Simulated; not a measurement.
# I6AgGe, r2SCANh: a self-consistent calculation at fixed positions

Program: an electronic-structure code (development build), plane waves with its own PAW datasets. The cell is a known structure type with other elements put in, at an estimated volume. It was generated, and needn't be a real material.

## Input

Lengths are in Å, energies in eV and positions fractional. Keys for the starting density, mixing and convergence are left out.

```yaml
crystal:
  lattice:
    - [7.238824, 0.0, 0.0]
    - [-3.517938, 6.404384, 0.0]
    - [0.095716, -3.81937, 6.839409]
  atoms:
    - { symbol: I, position: [0.2508, 0.8537, 0.7367] }
    - { symbol: I, position: [0.7492, 0.1463, 0.2633] }
    - { symbol: I, position: [0.5758, 0.4399, 0.7232] }
    - { symbol: I, position: [0.4242, 0.5601, 0.2768] }
    - { symbol: I, position: [0.8644, 0.1243, 0.7376] }
    - { symbol: I, position: [0.1356, 0.8757, 0.2624] }
    - { symbol: Ag, position: [0.0, 0.0, 0.0] }
    - { symbol: Ge, position: [0.5, 0.0, 0.5] }
kpoints:
  mp_grid: { grid: [2, 2, 2], shift: [0, 0, 0] }
magnetization:
  spin_polarized: false
scf:
  occupations: { method: fermi_dirac, width: 0.1007 }
hamiltonian:
  pseudopotentials: { kind: paw }
  xc: r2scanh
basis:
  ecutwfc: 500
```

## Result

The hybrid ran on the mesh above. Its free energy and density were then corrected to a 3×3×3 mesh, by adding the change that an r2SCAN run showed between the two meshes.

- Free energy: -57074.7649 eV per cell, -7134.3456 eV per atom (its zero depends on the PAW datasets)
- Valence electrons: 135
- k-points at the start of the run: 8
- Spin: not polarised

Electrons near each atom are the smooth valence density's integral over a sphere (radii in Å: I 1.40, Ag 1.40, Ge 1.40). The spheres may overlap, only waves up to 11 Å⁻¹ are summed, and the values aren't ionic charges.

| Atom | Electrons |
|---|---|
| I 1 | 15.05 |
| I 2 | 15.05 |
| I 3 | 15.05 |
| I 4 | 15.05 |
| I 5 | 15.05 |
| I 6 | 15.05 |
| Ag 7 | 17.86 |
| Ge 8 | 12.74 |

Long-wave Fourier components of the smooth valence density, as its integral over the cell times exp(-iG·r), in electrons:

| h k l | d, Å | Re | Im |
|---|---|---|---|
| 0 0 1 | 6.839 | -5.33 | 0.00 |
| 1 0 0 | 6.146 | -2.33 | 0.00 |
| 1 -1 0 | 6.007 | -1.41 | 0.00 |
| 0 1 -1 | 5.991 | -1.99 | 0.00 |
| 0 1 0 | 5.592 | 39.7 | 0.00 |
| 1 -1 1 | 5.314 | 36.9 | 0.00 |
| 1 0 -1 | 5.268 | 36.7 | 0.00 |
| 1 0 1 | 4.093 | 23.1 | 0.00 |
| 1 -1 -1 | 3.992 | 15.9 | 0.00 |
| 0 1 -2 | 3.878 | 17.3 | 0.00 |
| 1 1 -1 | 3.695 | 2.65 | 0.00 |
| 1 -2 1 | 3.648 | -14.3 | 0.00 |
| 2 -1 0 | 3.618 | -13.2 | 0.00 |
| 0 1 1 | 3.561 | 11.2 | 0.00 |

This state isn't known to be the ground state.
